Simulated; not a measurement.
# Cd6Lu2, a composed functional: a self-consistent calculation at fixed positions

Program: an electronic-structure code (development build), plane waves with its own PAW datasets. The cell is a known structure type with other elements put in, at an estimated volume, with no exact symmetry. It was generated, and needn't be a real material.

## Input

Lengths are in Å, energies in eV and positions fractional. Keys for the starting density, mixing and convergence are left out.

```yaml
crystal:
  lattice:
    - [3.62423083, 5.37015785, -0.01825269]
    - [3.62462741, -5.3704266, -0.01791952]
    - [0.02417117, 0.00015098, -4.87090844]
  atoms:
    - { symbol: Cd, position: [0.298547, 0.098587, 0.785869] }
    - { symbol: Cd, position: [0.730768, 0.884733, 0.253869] }
    - { symbol: Cd, position: [0.128115, 0.329672, 0.267221] }
    - { symbol: Cd, position: [0.879833, 0.733389, 0.751372] }
    - { symbol: Lu, position: [0.364936, 0.642023, 0.730725] }
    - { symbol: Lu, position: [0.648497, 0.379317, 0.275739] }
    - { symbol: Cd, position: [0.833284, 0.190954, 0.768024] }
    - { symbol: Cd, position: [0.177943, 0.830316, 0.244692] }
kpoints:
  mp_grid: { grid: [3, 3, 4], shift: [0.5, 0.5, 0.5] }
magnetization:
  spin_polarized: false
scf:
  occupations: { method: fermi_dirac }
  lower_state_search: "off"
hamiltonian:
  pseudopotentials: { kind: paw }
  xc: { exchange: slater, correlation: lda }
basis:
  ecutwfc: 420
```

## Result

- Free energy: -77694.5125 eV per cell, -9711.8141 eV per atom (its zero depends on the PAW datasets)
- Energy extrapolated to zero smearing: -77694.4177 eV per cell
- Valence electrons: 170
- k-points at the start of the run: 18
- Spin: not polarised

Electrons near each atom are the smooth valence density's integral over a sphere (radii in Å: Cd 1.40, Lu 1.40). The spheres may overlap, only waves up to 11 Å⁻¹ are summed, and the values aren't ionic charges.

| Atom | Electrons |
|---|---|
| Cd 1 | 18.81 |
| Cd 2 | 18.81 |
| Cd 3 | 18.80 |
| Cd 4 | 18.84 |
| Lu 5 | 22.77 |
| Lu 6 | 22.76 |
| Cd 7 | 18.79 |
| Cd 8 | 18.82 |

Long-wave Fourier components of the smooth valence density, as its integral over the cell times exp(-iG·r), in electrons:

| h k l | d, Å | Re | Im |
|---|---|---|---|
| 0 1 0 | 6.008 | 2.48 | 4.57 |
| 1 0 0 | 6.008 | 6.66 | 0.65 |
| 1 -1 0 | 5.370 | 3.83 | -0.27 |
| 0 0 1 | 4.871 | -1.80 | -0.30 |
| 1 0 1 | 3.799 | 13.0 | -4.51 |
| 0 1 1 | 3.799 | -2.11 | 4.83 |
| 0 1 -1 | 3.769 | 17.9 | -7.84 |
| 1 0 -1 | 3.768 | -8.07 | 0.40 |
| 1 1 0 | 3.624 | 18.2 | -0.39 |
| 1 -1 1 | 3.608 | -8.39 | -4.49 |
| 1 -1 -1 | 3.608 | 8.01 | -2.47 |
| 1 -2 0 | 3.210 | 0.86 | -15.1 |
| 2 -1 0 | 3.210 | 2.66 | 9.92 |
| 0 2 0 | 3.004 | -34.2 | 11.9 |

This state isn't known to be the ground state.
